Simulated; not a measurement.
# S6K2Mn, r2SCAN: a self-consistent calculation at fixed positions

Program: an electronic-structure code (development build), plane waves with its own PAW datasets. The cell is a known structure type with other elements put in, then strained and with its atoms displaced. It was generated, and needn't be a real material.

## Input

Lengths are in Å, energies in eV and positions fractional. Keys for the starting density, mixing and convergence are left out.

```yaml
crystal:
  lattice:
    - [-0.000222, 4.645895, 4.629351]
    - [4.627684, -0.003491, 4.63262]
    - [4.639152, 4.660632, -0.01496]
  atoms:
    - { symbol: S, position: [0.770462, 0.234926, 0.225926] }
    - { symbol: S, position: [0.22743, 0.780106, 0.239242] }
    - { symbol: S, position: [0.236735, 0.748509, 0.774379] }
    - { symbol: S, position: [0.75084, 0.221156, 0.776209] }
    - { symbol: S, position: [0.244354, 0.249395, 0.758208] }
    - { symbol: S, position: [0.759065, 0.775511, 0.22386] }
    - { symbol: K, position: [0.251306, 0.246747, 0.241543] }
    - { symbol: K, position: [0.740857, 0.742936, 0.756007] }
    - { symbol: Mn, position: [0.0122, 0.997006, 0.982608] }
kpoints:
  mp_grid: { grid: [4, 4, 4], shift: [0.5, 0.0, 0.0] }
magnetization:
  spin_polarized: false
scf:
  occupations: { method: gaussian, width: 0.032 }
  lower_state_search: "off"
hamiltonian:
  pseudopotentials: { kind: paw }
  xc: r2scan
basis:
  ecutwfc: 500
```

## Result

- Free energy: -12424.4320 eV per cell, -1380.4924 eV per atom (its zero depends on the PAW datasets)
- Energy extrapolated to zero smearing: -12424.4301 eV per cell
- Valence electrons: 69
- k-points at the start of the run: 32
- Spin: not polarised

Electrons near each atom are the smooth valence density's integral over a sphere (radii in Å: S 1.32, K 1.40, Mn 1.40). The spheres may overlap, only waves up to 11 Å⁻¹ are summed, and the values aren't ionic charges.

| Atom | Electrons |
|---|---|
| S 1 | 5.11 |
| S 2 | 5.14 |
| S 3 | 5.19 |
| S 4 | 5.15 |
| S 5 | 5.10 |
| S 6 | 5.14 |
| K 7 | 7.86 |
| K 8 | 7.86 |
| Mn 9 | 15.55 |

Long-wave Fourier components of the smooth valence density, as its integral over the cell times exp(-iG·r), in electrons:

| h k l | d, Å | Re | Im |
|---|---|---|---|
| 0 0 1 | 5.376 | 17.1 | 1.41 |
| 0 1 0 | 5.359 | 15.7 | 0.18 |
| 1 0 0 | 5.354 | 14.6 | -0.99 |
| 1 1 1 | 5.353 | 14.1 | 0.67 |
| 1 0 1 | 4.655 | 7.65 | 0.00 |
| 1 1 0 | 4.638 | 7.52 | 0.03 |
| 0 1 1 | 4.633 | 7.58 | 0.01 |
| 0 1 -1 | 3.292 | 16.1 | 0.12 |
| 1 1 2 | 3.288 | 15.8 | 2.75 |
| 1 0 -1 | 3.282 | 15.8 | -0.66 |
| 1 -1 0 | 3.280 | 16.0 | -0.72 |
| 2 1 1 | 3.279 | 15.8 | 0.47 |
| 1 2 1 | 3.274 | 15.7 | 2.08 |
| 1 0 2 | 2.811 | 9.56 | 1.48 |

This state isn't known to be the ground state.
